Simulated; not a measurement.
# CrF6Mg, PBE +U: a self-consistent calculation at fixed positions

Program: an electronic-structure code (development build), plane waves with its own PAW datasets. The cell is strained, with displaced atoms. It was generated, and needn't be a real material.

## Input

Lengths are in Å, energies in eV and positions fractional. Keys for the starting density, mixing and convergence are left out.

```yaml
crystal:
  lattice:
    - [5.135763, -0.070496, 0.002555]
    - [-2.628933, 4.408683, -0.001604]
    - [0.0429, -2.915944, 4.372253]
  atoms:
    - { symbol: Cr, position: [0.988642, 0.002598, 0.992339] }
    - { symbol: F, position: [0.224502, 0.878372, 0.749829] }
    - { symbol: F, position: [0.858324, 0.095855, 0.766572] }
    - { symbol: F, position: [0.652055, 0.519002, 0.762793] }
    - { symbol: F, position: [0.744196, 0.103491, 0.260814] }
    - { symbol: F, position: [0.125925, 0.916971, 0.258282] }
    - { symbol: F, position: [0.356706, 0.493001, 0.236322] }
    - { symbol: Mg, position: [0.505058, 0.020392, 0.505577] }
kpoints:
  mp_grid: { grid: [4, 5, 4], shift: [0.0, 0.0, 0.0] }
magnetization:
  spin_polarized: true
scf:
  occupations: { method: fermi_dirac }
hamiltonian:
  pseudopotentials: { kind: paw }
  xc: pbe
  hubbard:
    projectors: all-electron-ortho-atomic
    sites: [{ species: Cr, l: d, u_eff: 4.75 }]
basis:
  ecutwfc: 420
```

## Result

- Free energy: -10154.0479 eV per cell, -1269.2560 eV per atom (its zero depends on the PAW datasets)
- Energy extrapolated to zero smearing: -10154.0476 eV per cell
- Valence electrons: 66
- k-points at the start of the run: 42
- Spin: collinear
- Total spin moment of the cell: about 2.0 μB

Electrons near each atom are the smooth valence density's integral over a sphere (radii in Å: Cr 1.40, F 0.96, Mg 1.40). The spheres may overlap, only waves up to 11 Å⁻¹ are summed, and the values aren't ionic charges. The spin moments are the program's own, from other spheres that don't overlap.

| Atom | Electrons | Spin moment, μB |
|---|---|---|
| Cr 1 | 14.87 | 1.62 |
| F 2 | 6.74 | 0.00 |
| F 3 | 6.77 | -0.01 |
| F 4 | 6.77 | -0.01 |
| F 5 | 6.77 | 0.00 |
| F 6 | 6.72 | -0.03 |
| F 7 | 6.72 | -0.02 |
| Mg 8 | 10.12 | 0.00 |

Eigenvalues of the Hubbard occupation matrices (spin up; spin down):

- Cr 1 3d: 0.29 0.33 0.36 0.97 0.97; 0.12 0.13 0.17 0.26 0.29

Long-wave Fourier components of the smooth valence density, as its integral over the cell times exp(-iG·r), in electrons:

| h k l | d, Å | Re | Im |
|---|---|---|---|
| 0 0 1 | 4.372 | 3.77 | 0.70 |
| 1 -1 0 | 4.240 | 5.59 | 0.10 |
| 1 0 0 | 4.151 | 4.27 | 1.67 |
| 0 1 -1 | 4.148 | 4.14 | 0.57 |
| 1 -1 1 | 3.702 | 25.3 | 1.92 |
| 1 0 -1 | 3.638 | 23.5 | -0.44 |
| 0 1 0 | 3.638 | 24.8 | -0.56 |
| 1 -1 -1 | 2.645 | 9.93 | 2.21 |
| 1 0 1 | 2.625 | 9.03 | 1.62 |
| 0 1 -2 | 2.623 | 8.09 | -3.83 |
| 2 -1 0 | 2.567 | 2.26 | -0.37 |
| 1 -2 1 | 2.566 | 0.31 | 1.53 |
| 1 1 -1 | 2.505 | 2.41 | -1.34 |
| 1 -1 2 | 2.265 | -0.82 | 1.13 |

This state isn't known to be the ground state.
